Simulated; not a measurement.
# Ag2Sn2, a composed functional: a self-consistent calculation at fixed positions

Program: an electronic-structure code (development build), plane waves with its own PAW datasets. The cell is a known structure type with other elements put in, then strained and with its atoms displaced. It was generated, and needn't be a real material.

## Input

Lengths are in Å, energies in eV and positions fractional. Keys for the starting density, mixing and convergence are left out.

```yaml
crystal:
  lattice:
    - [4.395951, 0.030674, 0.025701]
    - [-2.171411, 3.804861, -0.04658]
    - [0.032835, -0.049758, 5.600051]
  atoms:
    - { symbol: Ag, position: [0.999178, 0.923321, 0.019191] }
    - { symbol: Ag, position: [0.929212, 0.978377, 0.614291] }
    - { symbol: Sn, position: [0.325043, 0.710381, 0.277363] }
    - { symbol: Sn, position: [0.722489, 0.396824, 0.845948] }
kpoints:
  mp_grid: { grid: [5, 5, 3], shift: [0.0, 0.5, 0.0] }
magnetization:
  spin_polarized: false
scf:
  occupations: { method: fermi_dirac }
  lower_state_search: "off"
hamiltonian:
  pseudopotentials: { kind: paw }
  xc: { exchange: slater, correlation: pbe }
basis:
  ecutwfc: 420
```

## Result

- Free energy: -26453.1176 eV per cell, -6613.2794 eV per atom (its zero depends on the PAW datasets)
- Energy extrapolated to zero smearing: -26453.0983 eV per cell
- Valence electrons: 66
- k-points at the start of the run: 38
- Spin: not polarised

Electrons near each atom are the smooth valence density's integral over a sphere (radii in Å: Ag 1.40, Sn 1.40). The spheres may overlap, only waves up to 11 Å⁻¹ are summed, and the values aren't ionic charges.

| Atom | Electrons |
|---|---|
| Ag 1 | 18.62 |
| Ag 2 | 18.25 |
| Sn 3 | 12.14 |
| Sn 4 | 12.52 |

Long-wave Fourier components of the smooth valence density, as its integral over the cell times exp(-iG·r), in electrons:

| h k l | d, Å | Re | Im |
|---|---|---|---|
| 0 0 1 | 5.599 | 8.59 | 7.13 |
| 1 0 0 | 3.833 | 21.6 | 7.29 |
| 0 1 0 | 3.820 | 17.1 | 12.3 |
| 1 -1 0 | 3.787 | 15.0 | -4.48 |
| 0 1 -1 | 3.182 | -13.6 | -3.25 |
| 1 0 1 | 3.165 | -14.0 | 10.6 |
| 1 -1 1 | 3.165 | 9.33 | -4.31 |
| 1 0 -1 | 3.161 | 21.9 | -6.93 |
| 0 1 1 | 3.129 | 9.98 | 4.07 |
| 1 -1 -1 | 3.109 | -7.17 | -23.7 |
| 0 0 2 | 2.800 | 3.20 | -4.91 |
| 0 1 -2 | 2.277 | 8.87 | 17.0 |
| 1 -1 2 | 2.272 | 20.5 | -21.2 |
| 1 0 2 | 2.262 | 13.8 | -9.30 |

This state isn't known to be the ground state.
